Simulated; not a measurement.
# BaCaCo4O8, PBE: a self-consistent calculation at fixed positions

Program: an electronic-structure code (development build), plane waves with its own PAW datasets. The cell is a known structure type with other elements put in, then strained and with its atoms displaced. It was generated, and needn't be a real material.

## Input

Lengths are in Å, energies in eV and positions fractional. Keys for the starting density, mixing and convergence are left out.

```yaml
crystal:
  lattice:
    - [5.46001, 4.8e-05, -0.031038]
    - [-2.729963, 4.644792, 0.003599]
    - [-0.044218, -0.019609, 7.754887]
  atoms:
    - { symbol: Ba, position: [0.997595, 0.002058, 0.002346] }
    - { symbol: Ca, position: [0.011253, 0.012556, 0.491632] }
    - { symbol: Co, position: [0.333017, 0.664431, 0.231091] }
    - { symbol: Co, position: [0.329325, 0.66717, 0.761183] }
    - { symbol: Co, position: [0.667919, 0.321571, 0.759813] }
    - { symbol: Co, position: [0.66653, 0.329386, 0.226788] }
    - { symbol: O, position: [0.324671, 0.664225, 0.999412] }
    - { symbol: O, position: [0.673643, 0.344384, 0.991037] }
    - { symbol: O, position: [0.340677, 0.009477, 0.312212] }
    - { symbol: O, position: [0.994271, 0.325333, 0.311866] }
    - { symbol: O, position: [0.682459, 0.671674, 0.317925] }
    - { symbol: O, position: [0.007559, 0.675171, 0.701796] }
    - { symbol: O, position: [0.675348, 0.000758, 0.687616] }
    - { symbol: O, position: [0.331519, 0.321911, 0.692616] }
kpoints:
  mp_grid: { grid: [4, 4, 3], shift: [0.0, 0.0, 0.0] }
magnetization:
  spin_polarized: true
scf:
  occupations: { method: fermi_dirac }
hamiltonian:
  pseudopotentials: { kind: paw }
  xc: pbe
total_charge: -2
basis:
  ecutwfc: 420
```

## Result

- Free energy: -32794.3214 eV per cell, -2342.4515 eV per atom (its zero depends on the PAW datasets)
- Energy extrapolated to zero smearing: -32794.1411 eV per cell
- Valence electrons: 138
- k-points at the start of the run: 26
- Spin: collinear
- Total spin moment of the cell: about 0.0 μB

Electrons near each atom are the smooth valence density's integral over a sphere (radii in Å: Ba 1.40, Ca 1.40, Co 1.39, O 0.95). The spheres may overlap, only waves up to 11 Å⁻¹ are summed, and the values aren't ionic charges. The spin moments are the program's own, from other spheres that don't overlap.

| Atom | Electrons | Spin moment, μB |
|---|---|---|
| Ba 1 | 7.38 | 0.00 |
| Ca 2 | 8.80 | 0.00 |
| Co 3 | 17.27 | -2.01 |
| Co 4 | 17.42 | 2.03 |
| Co 5 | 17.58 | -2.02 |
| Co 6 | 17.43 | 2.03 |
| O 7 | 5.71 | -0.02 |
| O 8 | 5.71 | -0.01 |
| O 9 | 5.69 | 0.02 |
| O 10 | 5.69 | 0.01 |
| O 11 | 5.66 | 0.02 |
| O 12 | 5.69 | 0.02 |
| O 13 | 5.70 | -0.03 |
| O 14 | 5.68 | -0.01 |

Long-wave Fourier components of the smooth valence density, as its integral over the cell times exp(-iG·r), in electrons:

| h k l | d, Å | Re | Im |
|---|---|---|---|
| 0 0 1 | 7.754 | 4.37 | 0.27 |
| 1 -1 0 | 4.707 | -22.3 | 0.18 |
| 1 0 0 | 4.707 | -19.7 | -0.19 |
| 0 1 0 | 4.645 | -19.4 | -1.70 |
| 1 0 -1 | 4.046 | -9.42 | 0.42 |
| 1 -1 -1 | 4.037 | -10.5 | 1.28 |
| 1 -1 1 | 4.011 | -10.1 | -2.05 |
| 1 0 1 | 4.002 | -8.54 | 0.12 |
| 0 1 -1 | 3.994 | -10.6 | 0.42 |
| 0 1 1 | 3.976 | -10.5 | 0.79 |
| 0 0 2 | 3.877 | -54.6 | -1.25 |
| 1 0 -2 | 3.011 | 28.1 | -2.27 |
| 1 -1 -2 | 3.003 | 29.8 | -1.72 |
| 0 1 -2 | 2.984 | 27.8 | -0.92 |

This state isn't known to be the ground state.
